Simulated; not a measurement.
# Ni2C2O6, PBE: a self-consistent calculation at fixed positions

Program: an electronic-structure code (development build), plane waves with its own PAW datasets. The cell matches entry 1548823 of the Crystallography Open Database, at 0.969 times its volume per atom.

## Input

Lengths are in Å, energies in eV and positions fractional. Keys for the starting density, mixing and convergence are left out.

```yaml
crystal:
  lattice:
    - [2.28184021, 1.31741798, 4.86052697]
    - [-2.28184021, 1.31741798, 4.86052697]
    - [0.0, -2.63484585, 4.86052697]
  symmetry: { detect: false, time_reversal: true }
  atoms:
    - { symbol: Ni, position: [0.0, 0.0, 0.0], spin: 2.0 }
    - { symbol: Ni, position: [0.5, 0.5, 0.5], spin: 2.0 }
    - { symbol: C, position: [0.25, 0.25, 0.25] }
    - { symbol: C, position: [0.75, 0.75, 0.75] }
    - { symbol: O, position: [0.9701, 0.25, 0.5299] }
    - { symbol: O, position: [0.5299, 0.9701, 0.25] }
    - { symbol: O, position: [0.25, 0.5299, 0.9701] }
    - { symbol: O, position: [0.0299, 0.75, 0.4701] }
    - { symbol: O, position: [0.4701, 0.0299, 0.75] }
    - { symbol: O, position: [0.75, 0.4701, 0.0299] }
kpoints:
  mp_grid: { grid: [5, 5, 5], shift: [0.0, 0.0, 0.0] }
magnetization:
  spin_polarized: true
scf:
  occupations: { method: fermi_dirac }
  lower_state_search: standard
hamiltonian:
  pseudopotentials: { kind: paw }
  xc: pbe
basis:
  ecutwfc: 420
```

## Result

- Free energy: -15582.0608 eV per cell, -1558.2061 eV per atom (its zero depends on the PAW datasets)
- Energy extrapolated to zero smearing: -15582.0605 eV per cell
- Valence electrons: 80
- k-points at the start of the run: 63
- Spin: collinear
- Total spin moment of the cell: about 0.0 μB

Electrons near each atom are the smooth valence density's integral over a sphere (radii in Å: Ni 1.38, C 1.06, O 0.95). The spheres may overlap, only waves up to 11 Å⁻¹ are summed, and the values aren't ionic charges. The spin moments are the program's own, from other spheres that don't overlap.

| Atom | Electrons | Spin moment, μB |
|---|---|---|
| Ni 1 | 17.63 | 1.54 |
| Ni 2 | 17.63 | -1.54 |
| C 3 | 6.07 | 0.00 |
| C 4 | 6.07 | 0.00 |
| O 5 | 6.01 | 0.00 |
| O 6 | 6.01 | 0.00 |
| O 7 | 6.01 | 0.00 |
| O 8 | 6.01 | 0.00 |
| O 9 | 6.01 | 0.00 |
| O 10 | 6.01 | 0.00 |

Long-wave Fourier components of the smooth valence density, as its integral over the cell times exp(-iG·r), in electrons:

| h k l | d, Å | Re | Im |
|---|---|---|---|
| 0 1 1 | 3.475 | 18.0 | 0.00 |
| 1 0 1 | 3.475 | 18.0 | 0.00 |
| 1 1 0 | 3.475 | 18.0 | 0.00 |
| 1 1 2 | 2.680 | 34.1 | 0.00 |
| 1 2 1 | 2.680 | 34.1 | 0.00 |
| 2 1 1 | 2.680 | 34.1 | 0.00 |
| 2 2 2 | 2.430 | -1.74 | 0.00 |
| 0 1 -1 | 2.282 | 16.6 | 0.00 |
| 1 0 -1 | 2.282 | 16.6 | 0.00 |
| 1 -1 0 | 2.282 | 16.6 | 0.00 |
| 0 1 2 | 2.066 | -14.7 | 0.00 |
| 1 0 2 | 2.066 | 14.7 | 0.00 |
| 0 2 1 | 2.066 | 14.7 | 0.00 |
| 2 0 1 | 2.066 | -14.7 | 0.00 |

This state isn't known to be the ground state.
